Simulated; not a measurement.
# Se6K4, PBE: a self-consistent calculation at fixed positions

Program: an electronic-structure code (development build), plane waves with its own PAW datasets. The cell is disordered. It was generated, and needn't be a real material.

## Input

Lengths are in Å, energies in eV and positions fractional. Keys for the starting density, mixing and convergence are left out.

```yaml
crystal:
  lattice:
    - [7.378986, -0.449003, 0.255552]
    - [0.936572, 8.857838, -0.044636]
    - [-0.133006, -0.867035, 5.235044]
  atoms:
    - { symbol: Se, position: [0.546322, 0.312784, 0.330205] }
    - { symbol: Se, position: [0.949107, 0.077583, 0.418394] }
    - { symbol: Se, position: [0.747882, 0.520831, 0.646126] }
    - { symbol: Se, position: [0.281067, 0.030879, 0.161587] }
    - { symbol: K, position: [0.951009, 0.359551, 0.091111] }
    - { symbol: K, position: [0.548354, 0.012201, 0.650481] }
    - { symbol: K, position: [0.018744, 0.810561, 0.769563] }
    - { symbol: K, position: [0.34109, 0.631548, 0.209694] }
    - { symbol: Se, position: [0.218305, 0.293259, 0.576023] }
    - { symbol: Se, position: [0.771683, 0.712391, 0.234564] }
kpoints:
  mp_grid: { grid: [3, 2, 4], shift: [0.0, 0.5, 0.5] }
magnetization:
  spin_polarized: false
scf:
  occupations: { method: fermi_dirac }
  lower_state_search: "off"
hamiltonian:
  pseudopotentials: { kind: paw }
  xc: pbe
basis:
  ecutwfc: 420
```

## Result

- Free energy: -38969.7392 eV per cell, -3896.9739 eV per atom (its zero depends on the PAW datasets)
- Energy extrapolated to zero smearing: -38969.6233 eV per cell
- Valence electrons: 132
- k-points at the start of the run: 12
- Spin: not polarised

Electrons near each atom are the smooth valence density's integral over a sphere (radii in Å: Se 1.40, K 1.40). The spheres may overlap, only waves up to 11 Å⁻¹ are summed, and the values aren't ionic charges.

| Atom | Electrons |
|---|---|
| Se 1 | 14.73 |
| Se 2 | 14.74 |
| Se 3 | 14.69 |
| Se 4 | 14.79 |
| K 5 | 7.84 |
| K 6 | 7.82 |
| K 7 | 7.83 |
| K 8 | 7.80 |
| Se 9 | 14.74 |
| Se 10 | 14.79 |

Long-wave Fourier components of the smooth valence density, as its integral over the cell times exp(-iG·r), in electrons:

| h k l | d, Å | Re | Im |
|---|---|---|---|
| 0 1 0 | 8.767 | 0.27 | -15.4 |
| 1 0 0 | 7.387 | 5.35 | 6.73 |
| 1 1 0 | 5.789 | -11.4 | -15.6 |
| 1 -1 0 | 5.519 | 26.1 | -25.2 |
| 0 0 1 | 5.229 | -26.5 | -25.4 |
| 0 1 -1 | 4.872 | 3.97 | 27.1 |
| 0 2 0 | 4.384 | 0.03 | -5.57 |
| 1 0 1 | 4.323 | -1.52 | -0.77 |
| 1 0 -1 | 4.215 | 2.52 | -16.1 |
| 0 1 1 | 4.187 | -0.28 | 12.0 |
| 1 1 -1 | 4.071 | 0.53 | 2.09 |
| 1 -1 1 | 4.064 | -21.3 | -13.3 |
| 1 2 0 | 3.852 | 3.40 | -0.68 |
| 1 1 1 | 3.714 | -6.12 | -17.0 |

This state isn't known to be the ground state.
